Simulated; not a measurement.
# Sb2Au2Eu2, PBE: a self-consistent calculation at fixed positions

Program: an electronic-structure code (development build), plane waves with its own PAW datasets. The cell is strained, with displaced atoms. It was generated, and needn't be a real material.

## Input

Lengths are in Å, energies in eV and positions fractional. Keys for the starting density, mixing and convergence are left out.

```yaml
crystal:
  lattice:
    - [2.333423, 4.061453, -0.020125]
    - [-2.385607, 4.091582, -0.016746]
    - [-0.006142, -0.03869, 8.477826]
  atoms:
    - { symbol: Sb, position: [0.340584, 0.328816, 0.257149] }
    - { symbol: Sb, position: [0.635323, 0.713845, 0.75812] }
    - { symbol: Au, position: [0.332225, 0.327799, 0.752577] }
    - { symbol: Au, position: [0.63026, 0.679329, 0.233688] }
    - { symbol: Eu, position: [0.017003, 0.989536, 0.991482], spin: 7, spin_axis: [-0.00072, -0.00456, 0.99999] }
    - { symbol: Eu, position: [0.982218, 0.019806, 0.50957], spin: 7, spin_axis: [-0.00072, -0.00456, 0.99999] }
kpoints:
  mp_grid: { grid: [5, 5, 2], shift: [0.0, 0.5, 0.0] }
magnetization:
  noncollinear: true
  spin_orbit: false
scf:
  occupations: { method: fermi_dirac }
hamiltonian:
  pseudopotentials: { kind: paw }
  xc: pbe
basis:
  ecutwfc: 420
```

## Result

- Free energy: -56805.5932 eV per cell, -9467.5989 eV per atom (its zero depends on the PAW datasets)
- Energy extrapolated to zero smearing: -56805.5280 eV per cell
- Valence electrons: 102
- k-points at the start of the run: 26
- Spin: spinor wavefunctions
- Total spin moment of the cell: about (0.0, -0.1, 14.0) μB

Electrons near each atom are the smooth valence density's integral over a sphere (radii in Å: Sb 1.40, Au 1.40, Eu 1.40). The spheres may overlap, only waves up to 11 Å⁻¹ are summed, and the values aren't ionic charges. The spin moments are the program's own, under a smooth weight round each atom that overlaps its neighbours', so an atom can show some of a neighbour's spin and they needn't add up to the total.

| Atom | Electrons | Spin moment (x, y, z), μB |
|---|---|---|
| Sb 1 | 13.22 | 0.00, 0.00, -0.02 |
| Sb 2 | 13.28 | 0.00, 0.00, -0.02 |
| Au 3 | 17.94 | 0.00, 0.00, 0.01 |
| Au 4 | 17.91 | 0.00, 0.00, 0.00 |
| Eu 5 | 14.77 | -0.01, -0.03, 6.42 |
| Eu 6 | 14.75 | -0.01, -0.03, 6.44 |

Long-wave Fourier components of the smooth valence density, as its integral over the cell times exp(-iG·r), in electrons:

| h k l | d, Å | Re | Im |
|---|---|---|---|
| 0 0 1 | 8.478 | 2.21 | 1.83 |
| 0 0 2 | 4.239 | -26.9 | -0.54 |
| 0 1 0 | 4.107 | 3.29 | 0.65 |
| 1 1 0 | 4.076 | -0.73 | -1.23 |
| 1 0 0 | 4.061 | -6.30 | -2.97 |
| 0 1 -1 | 3.701 | -5.72 | 0.86 |
| 0 1 1 | 3.691 | 4.67 | 7.50 |
| 1 1 -1 | 3.687 | 6.00 | -0.22 |
| 1 0 -1 | 3.671 | -6.43 | -3.43 |
| 1 1 1 | 3.661 | -7.39 | -4.35 |
| 1 0 1 | 3.655 | 4.13 | 1.72 |
| 0 1 -2 | 2.954 | 33.2 | -1.53 |
| 1 1 -2 | 2.951 | 41.1 | 0.10 |
| 0 1 2 | 2.945 | 37.3 | -1.25 |

This state isn't known to be the ground state.
